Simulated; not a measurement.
# La2O2F, HSE06: a self-consistent calculation at fixed positions

Program: an electronic-structure code (development build), plane waves with its own PAW datasets. The cell is a known structure type with other elements put in, then strained and with its atoms displaced. It was generated, and needn't be a real material.

## Input

Lengths are in Å, energies in eV and positions fractional. Keys for the starting density, mixing and convergence are left out.

```yaml
crystal:
  lattice:
    - [2.010626, 3.475419, -0.009906]
    - [-2.009983, 3.475047, -0.002048]
    - [-0.013754, -0.012081, 6.986452]
  atoms:
    - { symbol: La, position: [0.338942, 0.336741, 0.290418] }
    - { symbol: La, position: [0.666072, 0.670473, 0.705448] }
    - { symbol: O, position: [0.327655, 0.326501, 0.619454] }
    - { symbol: O, position: [0.671191, 0.665169, 0.38345] }
    - { symbol: F, position: [0.998935, 0.997119, 5.2e-05] }
kpoints:
  mp_grid: { grid: [3, 3, 2], shift: [0, 0, 0] }
magnetization:
  spin_polarized: false
scf:
  occupations: { method: fermi_dirac, width: 0.049 }
hamiltonian:
  pseudopotentials: { kind: paw }
  xc: hse06
basis:
  ecutwfc: 420
```

## Result

The hybrid ran on the mesh above. Its free energy and density were then corrected to a 5×5×3 mesh, by adding the change that a PBE run showed between the two meshes.

- Free energy: -14459.8986 eV per cell, -2891.9797 eV per atom (its zero depends on the PAW datasets)
- Valence electrons: 41
- k-points at the start of the run: 10
- Spin: not polarised

Electrons near each atom are the smooth valence density's integral over a sphere (radii in Å: La 1.40, O 0.95, F 0.96). The spheres may overlap, only waves up to 11 Å⁻¹ are summed, and the values aren't ionic charges.

| Atom | Electrons |
|---|---|
| La 1 | 8.24 |
| La 2 | 8.27 |
| O 3 | 5.75 |
| O 4 | 5.76 |
| F 5 | 6.68 |

Long-wave Fourier components of the smooth valence density, as its integral over the cell times exp(-iG·r), in electrons:

| h k l | d, Å | Re | Im |
|---|---|---|---|
| 0 0 1 | 6.986 | -6.57 | 0.02 |
| 0 0 2 | 3.493 | -1.88 | -0.24 |
| 1 0 0 | 3.481 | -3.89 | 0.11 |
| 0 1 0 | 3.480 | -3.84 | 0.10 |
| 1 1 0 | 3.475 | -4.26 | 0.17 |
| 1 0 -1 | 3.122 | 11.6 | -0.22 |
| 0 1 1 | 3.117 | 8.53 | 0.30 |
| 1 1 -1 | 3.116 | 8.59 | 0.82 |
| 0 1 -1 | 3.113 | 11.7 | -0.26 |
| 1 0 1 | 3.109 | 8.61 | 0.00 |
| 1 1 1 | 3.107 | 12.3 | -0.11 |
| 1 0 -2 | 2.472 | 11.7 | 0.17 |
| 1 1 -2 | 2.468 | 2.70 | -0.51 |
| 0 1 2 | 2.467 | 2.53 | 0.05 |

This state isn't known to be the ground state.
